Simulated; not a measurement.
# Cd2CoP2, PBE: a self-consistent calculation at fixed positions

Program: an electronic-structure code (development build), plane waves with its own PAW datasets. The cell is a known structure type with other elements put in, then strained and with its atoms displaced. It was generated, and needn't be a real material.

## Input

Lengths are in Å, energies in eV and positions fractional. Keys for the starting density, mixing and convergence are left out.

```yaml
crystal:
  lattice:
    - [2.120873, 3.448301, 0.033042]
    - [-2.087169, 3.428842, -0.052387]
    - [0.140437, -0.018361, 7.014937]
  atoms:
    - { symbol: Cd, position: [0.363642, 0.3158, 0.653708] }
    - { symbol: Cd, position: [0.639087, 0.678169, 0.363937] }
    - { symbol: Co, position: [0.965128, 2.0e-05, 0.005533] }
    - { symbol: P, position: [0.30524, 0.397688, 0.251803] }
    - { symbol: P, position: [0.646328, 0.712748, 0.758683] }
kpoints:
  mp_grid: { grid: [5, 5, 3], shift: [0.0, 0.5, 0.0] }
magnetization:
  spin_polarized: false
scf:
  occupations: { method: fermi_dirac }
  lower_state_search: "off"
hamiltonian:
  pseudopotentials: { kind: paw }
  xc: pbe
basis:
  ecutwfc: 420
```

## Result

- Free energy: -23142.8887 eV per cell, -4628.5777 eV per atom (its zero depends on the PAW datasets)
- Energy extrapolated to zero smearing: -23142.7728 eV per cell
- Valence electrons: 67
- k-points at the start of the run: 38
- Spin: not polarised

Electrons near each atom are the smooth valence density's integral over a sphere (radii in Å: Cd 1.40, Co 1.39, P 1.39). The spheres may overlap, only waves up to 11 Å⁻¹ are summed, and the values aren't ionic charges.

| Atom | Electrons |
|---|---|
| Cd 1 | 18.97 |
| Cd 2 | 18.99 |
| Co 3 | 15.90 |
| P 4 | 4.57 |
| P 5 | 4.59 |

Long-wave Fourier components of the smooth valence density, as its integral over the cell times exp(-iG·r), in electrons:

| h k l | d, Å | Re | Im |
|---|---|---|---|
| 0 0 1 | 7.011 | -6.35 | 0.68 |
| 1 0 0 | 3.603 | -8.48 | 2.76 |
| 0 1 0 | 3.572 | -1.44 | 0.72 |
| 0 0 2 | 3.505 | 1.44 | 0.18 |
| 1 1 0 | 3.438 | -1.34 | 3.23 |
| 1 0 1 | 3.247 | 37.3 | 0.15 |
| 0 1 -1 | 3.232 | 3.32 | -1.56 |
| 1 0 -1 | 3.164 | 10.2 | 3.61 |
| 0 1 1 | 3.136 | 36.7 | -0.14 |
| 1 1 -1 | 3.094 | 35.6 | 5.57 |
| 1 1 1 | 3.080 | 3.11 | 2.18 |
| 1 0 2 | 2.553 | -1.22 | 3.46 |
| 0 1 -2 | 2.550 | 35.8 | 3.52 |
| 1 0 -2 | 2.474 | 32.3 | 5.50 |

This state isn't known to be the ground state.
